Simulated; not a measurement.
# Gd2Ru4B2C2, a composed functional: a self-consistent calculation at fixed positions

Program: an electronic-structure code (development build), plane waves with its own PAW datasets. The cell is a slab in vacuum. It was generated, and needn't be a real material.

## Input

Lengths are in Å, energies in eV and positions fractional. Keys for the starting density, mixing and convergence are left out.

```yaml
crystal:
  lattice:
    - [5.526339, 0.0, 0.0]
    - [-0.050703, -7.010484, 0.0]
    - [0.0, 0.0, 13.637681]
  atoms:
    - { symbol: Gd, position: [0.10832, 0.260976, 0.234621], spin: 0.0 }
    - { symbol: Gd, position: [0.266763, 0.758168, 0.207007], spin: 0.0 }
    - { symbol: Ru, position: [0.779145, 0.56226, 0.136229], spin: 0.41 }
    - { symbol: Ru, position: [0.377183, 0.062585, 0.048358], spin: 0.41 }
    - { symbol: Ru, position: [0.3699, 0.446037, 0.0475], spin: 0.41 }
    - { symbol: Ru, position: [0.7831, 0.952512, 0.133704], spin: 0.41 }
    - { symbol: B, position: [0.597014, 0.258025, 0.16484] }
    - { symbol: B, position: [0.561454, 0.749154, 0.022409] }
    - { symbol: C, position: [0.074139, 0.015012, 0.088689] }
    - { symbol: C, position: [0.081904, 0.507658, 0.094547] }
kpoints:
  mp_grid: { grid: [3, 3, 1], shift: [0.5, 0.5, 0.0] }
magnetization:
  spin_polarized: true
scf:
  occupations: { method: gaussian, width: 0.0103 }
  lower_state_search: "off"
hamiltonian:
  pseudopotentials: { kind: paw }
  xc: { exchange: { rpbe: 0.32, pbe: 0.68 }, correlation: pbesol }
basis:
  ecutwfc: 420
```

## Result

- Free energy: -43063.6423 eV per cell, -4306.3642 eV per atom (its zero depends on the PAW datasets)
- Valence electrons: 114
- Spin: collinear
- Total spin moment of the cell: about 0.0 μB

Electrons near each atom are the smooth valence density's integral over a sphere (radii in Å: Gd 1.40, Ru 1.40, B 1.15, C 1.06). The spheres may overlap, only waves up to 11 Å⁻¹ are summed, and the values aren't ionic charges. The spin moments are the program's own, from other spheres that don't overlap.

| Atom | Electrons | Spin moment, μB |
|---|---|---|
| Gd 1 | 15.70 | -6.81 |
| Gd 2 | 15.70 | 6.79 |
| Ru 3 | 15.41 | 0.01 |
| Ru 4 | 15.41 | 0.01 |
| Ru 5 | 15.43 | 0.01 |
| Ru 6 | 15.47 | 0.01 |
| B 7 | 2.43 | -0.01 |
| B 8 | 2.36 | -0.01 |
| C 9 | 4.19 | 0.00 |
| C 10 | 4.19 | 0.00 |

Long-wave Fourier components of the smooth valence density, as its integral over the cell times exp(-iG·r), in electrons:

| h k l | d, Å | Re | Im |
|---|---|---|---|
| 0 0 1 | 13.638 | 67.8 | -73.7 |
| 0 1 0 | 7.011 | -0.25 | -0.64 |
| 0 0 2 | 6.819 | -4.79 | -65.8 |
| 0 1 1 | 6.235 | 2.03 | 0.68 |
| 0 1 -1 | 6.235 | -1.50 | -0.01 |
| 1 0 0 | 5.526 | -1.77 | -17.2 |
| 1 0 1 | 5.122 | -20.5 | -16.1 |
| 1 0 -1 | 5.122 | -2.46 | 2.48 |
| 0 1 2 | 4.888 | 7.03 | -4.23 |
| 0 1 -2 | 4.888 | -5.72 | -3.46 |
| 0 0 3 | 4.546 | -20.7 | -18.7 |
| 1 -1 0 | 4.355 | 8.84 | 4.91 |
| 1 1 0 | 4.325 | -9.73 | -3.23 |
| 1 0 2 | 4.293 | -18.5 | 1.51 |

This state isn't known to be the ground state.
